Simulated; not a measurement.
# Mn11DyZn, LDA: a self-consistent calculation at fixed positions

Program: an electronic-structure code (development build), plane waves with its own PAW datasets. The cell is a crystal's, with a point defect. It was generated, and needn't be a real material.

## Input

Lengths are in Å, energies in eV and positions fractional. Keys for the starting density, mixing and convergence are left out.

```yaml
crystal:
  lattice:
    - [0.046673, 0.01607, 4.978098]
    - [4.324525, -4.308666, 2.51692]
    - [4.344358, 4.375172, -2.431908]
  atoms:
    - { symbol: Mn, position: [0.464387, 0.773476, 0.792577] }
    - { symbol: Mn, position: [0.28334, 0.163575, 0.774671] }
    - { symbol: Mn, position: [0.501292, 0.23453, 0.232724] }
    - { symbol: Mn, position: [0.684584, 0.776334, 0.235508] }
    - { symbol: Mn, position: [0.455064, 0.00124, 0.483888] }
    - { symbol: Mn, position: [0.528982, 0.465075, 0.04634] }
    - { symbol: Mn, position: [0.04224, 0.964894, 0.510429] }
    - { symbol: Mn, position: [0.980031, 0.482535, 0.97728] }
    - { symbol: Dy, position: [0.98301, 0.007672, 0.983833] }
    - { symbol: Zn, position: [0.013016, 0.329686, 0.37841] }
    - { symbol: Mn, position: [0.398203, 0.61208, 0.324432] }
    - { symbol: Mn, position: [0.953331, 0.637307, 0.623029] }
    - { symbol: Mn, position: [0.628285, 0.367082, 0.664468] }
kpoints:
  mp_grid: { grid: [4, 3, 3], shift: [0.0, 0.0, 0.5] }
magnetization:
  spin_polarized: false
scf:
  occupations: { method: fermi_dirac }
  lower_state_search: "off"
hamiltonian:
  pseudopotentials: { kind: paw }
  xc: lda
basis:
  ecutwfc: 420
```

## Result

- Free energy: -55880.7191 eV per cell, -4298.5169 eV per atom (its zero depends on the PAW datasets)
- Energy extrapolated to zero smearing: -55880.0015 eV per cell
- Valence electrons: 197
- k-points at the start of the run: 19
- Spin: not polarised

Electrons near each atom are the smooth valence density's integral over a sphere (radii in Å: Mn 1.40, Dy 1.40, Zn 1.40). The spheres may overlap, only waves up to 11 Å⁻¹ are summed, and the values aren't ionic charges.

| Atom | Electrons |
|---|---|
| Mn 1 | 14.70 |
| Mn 2 | 14.76 |
| Mn 3 | 14.82 |
| Mn 4 | 14.67 |
| Mn 5 | 14.97 |
| Mn 6 | 15.13 |
| Mn 7 | 14.93 |
| Mn 8 | 14.67 |
| Dy 9 | 17.94 |
| Zn 10 | 11.65 |
| Mn 11 | 14.83 |
| Mn 12 | 14.42 |
| Mn 13 | 14.44 |

Long-wave Fourier components of the smooth valence density, as its integral over the cell times exp(-iG·r), in electrons:

| h k l | d, Å | Re | Im |
|---|---|---|---|
| 0 0 1 | 6.187 | -5.42 | 0.35 |
| 0 1 0 | 6.094 | -3.36 | -1.23 |
| 1 1 0 | 4.352 | 1.33 | -14.7 |
| 0 1 -1 | 4.349 | -13.6 | -12.0 |
| 0 1 1 | 4.333 | -12.9 | 1.40 |
| 1 0 0 | 4.332 | -13.2 | -0.36 |
| 1 1 -1 | 4.308 | -2.23 | 4.13 |
| 1 0 -1 | 4.281 | -5.15 | -7.57 |
| 1 1 1 | 3.102 | 21.6 | -1.87 |
| 1 0 1 | 3.097 | 10.2 | 18.8 |
| 0 0 2 | 3.094 | 1.84 | 2.13 |
| 1 2 0 | 3.069 | 9.41 | -6.12 |
| 1 2 -1 | 3.056 | 14.3 | 1.97 |
| 1 1 -2 | 3.054 | -3.08 | 6.92 |

This state isn't known to be the ground state.
